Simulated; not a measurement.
# Tl2Ho2, PBE: a self-consistent calculation at fixed positions

Program: an electronic-structure code (development build), plane waves with its own PAW datasets. The cell is strained, with displaced atoms. It was generated, and needn't be a real material.

## Input

Lengths are in Å, energies in eV and positions fractional. Keys for the starting density, mixing and convergence are left out.

```yaml
crystal:
  lattice:
    - [3.675771, 0.001148, -3.696993]
    - [-0.018447, 3.481525, -0.019595]
    - [3.605854, -0.038042, 3.627076]
  atoms:
    - { symbol: Tl, position: [0.001488, 0.517775, 0.515209] }
    - { symbol: Tl, position: [0.516401, 0.520419, 0.993766] }
    - { symbol: Ho, position: [0.008496, 0.991761, 0.9892], spin: 4.0 }
    - { symbol: Ho, position: [0.509622, 0.007982, 0.500949], spin: 4.0 }
kpoints:
  mp_grid: { grid: [4, 5, 4], shift: [0.0, 0.5, 0.0] }
magnetization:
  spin_polarized: true
scf:
  occupations: { method: methfessel_paxton, width: 0.1126 }
hamiltonian:
  pseudopotentials: { kind: paw }
  xc: pbe
basis:
  ecutwfc: 420
```

## Result

- Free energy: -45527.6137 eV per cell, -11381.9034 eV per atom (its zero depends on the PAW datasets)
- Energy extrapolated to zero smearing: -45527.6096 eV per cell
- Valence electrons: 68
- k-points at the start of the run: 42
- Spin: collinear
- Total spin moment of the cell: about 7.0 μB

Electrons near each atom are the smooth valence density's integral over a sphere (radii in Å: Tl 1.40, Ho 1.40). The spheres may overlap, only waves up to 11 Å⁻¹ are summed, and the values aren't ionic charges. The spin moments are the program's own, from other spheres that don't overlap.

| Atom | Electrons | Spin moment, μB |
|---|---|---|
| Tl 1 | 11.57 | -0.01 |
| Tl 2 | 11.56 | -0.01 |
| Ho 3 | 19.01 | 3.46 |
| Ho 4 | 19.00 | 3.47 |

Long-wave Fourier components of the smooth valence density, as its integral over the cell times exp(-iG·r), in electrons:

| h k l | d, Å | Re | Im |
|---|---|---|---|
| 1 0 0 | 5.213 | 0.06 | 1.10 |
| 0 0 1 | 5.114 | 0.00 | 2.68 |
| 1 0 -1 | 3.661 | 13.7 | -2.22 |
| 1 0 1 | 3.640 | 13.8 | 0.63 |
| 0 1 0 | 3.481 | 13.7 | 1.96 |
| 0 1 -1 | 2.898 | 0.10 | 1.36 |
| 1 1 0 | 2.896 | -0.04 | 0.73 |
| 1 -1 0 | 2.895 | -0.04 | -1.75 |
| 0 1 1 | 2.858 | -0.19 | 1.55 |
| 2 0 0 | 2.607 | 35.7 | -4.06 |
| 0 0 2 | 2.557 | 35.0 | 0.84 |
| 1 1 -1 | 2.537 | 34.7 | -3.70 |
| 1 -1 1 | 2.529 | 34.9 | -0.24 |
| 1 -1 -1 | 2.509 | 34.3 | -1.07 |

This state isn't known to be the ground state. An open f shell has many self-consistent states, and a run often ends in a higher one.
